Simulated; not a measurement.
# Fe2, PBEsol with spin-orbit coupling: a self-consistent calculation at fixed positions

Program: an electronic-structure code (development build), plane waves with its own PAW datasets. The cell is a known structure type with other elements put in, at an estimated volume. It was generated, and needn't be a real material.

## Input

Lengths are in Å, energies in eV and positions fractional. Keys for the starting density, mixing and convergence are left out.

```yaml
crystal:
  lattice:
    - [2.79930073, 0.00127499, -0.07915188]
    - [-0.09566896, 2.70008209, -0.00343317]
    - [0.07188577, -0.04935012, 2.83511543]
  atoms:
    - { symbol: Fe, position: [0.006770851, 0.989017376, 0.024474339], spin: 3.79, spin_axis: [0.0, 0.0, 1.0] }
    - { symbol: Fe, position: [0.489610476, 0.492926459, 0.505386528], spin: 3.79, spin_axis: [0.86603, 0.0, -0.5] }
kpoints:
  mp_grid: { grid: [6, 7, 6], shift: [0.5, 0.5, 0.0] }
magnetization:
  noncollinear: true
  spin_orbit: true
scf:
  occupations: { method: fermi_dirac, width: 0.1488 }
hamiltonian:
  pseudopotentials: { kind: paw_fr }
  xc: pbesol
basis:
  ecutwfc: 420
```

## Result

The moments were held by a constraint that the input above leaves out: spin_locking {"lock_directions": true}.

- Free energy: -8897.5731 eV per cell, -4448.7866 eV per atom (its zero depends on the PAW datasets)
- Energy extrapolated to zero smearing: -8897.4193 eV per cell
- Valence electrons: 32
- k-points at the start of the run: 252
- Spin: spinor wavefunctions
- Total spin moment of the cell: about (1.3, 0.0, 0.8) μB

Electrons near each atom are the smooth valence density's integral over a sphere (radii in Å: Fe 1.40). The spheres may overlap, only waves up to 11 Å⁻¹ are summed, and the values aren't ionic charges. The spin moments are the program's own, under a smooth weight round each atom that overlaps its neighbours', so an atom can show some of a neighbour's spin and they needn't add up to the total.

| Atom | Electrons | Spin moment (x, y, z), μB |
|---|---|---|
| Fe 1 | 16.24 | 0.03, 0.00, 1.46 |
| Fe 2 | 16.24 | 1.28, 0.00, -0.70 |

Long-wave Fourier components of the smooth valence density, as its integral over the cell times exp(-iG·r), in electrons:

| h k l | d, Å | Re | Im |
|---|---|---|---|
| 0 0 1 | 2.836 | -0.12 | -1.33 |
| 1 0 0 | 2.799 | 0.01 | -1.19 |
| 0 1 0 | 2.700 | -0.01 | 0.27 |
| 1 0 -1 | 1.996 | 16.5 | 1.75 |
| 1 0 1 | 1.988 | 16.4 | -1.36 |
| 1 -1 0 | 1.978 | 16.4 | -0.75 |
| 0 1 -1 | 1.975 | 16.2 | 2.46 |
| 0 1 1 | 1.936 | 16.1 | -0.60 |
| 1 1 0 | 1.910 | 15.8 | 1.08 |
| 1 -1 1 | 1.631 | -0.23 | -1.65 |
| 1 -1 -1 | 1.613 | 0.00 | -0.08 |
| 1 1 -1 | 1.596 | -0.04 | 0.23 |
| 1 1 1 | 1.572 | -0.03 | -1.27 |
| 0 0 2 | 1.418 | 10.5 | -2.00 |
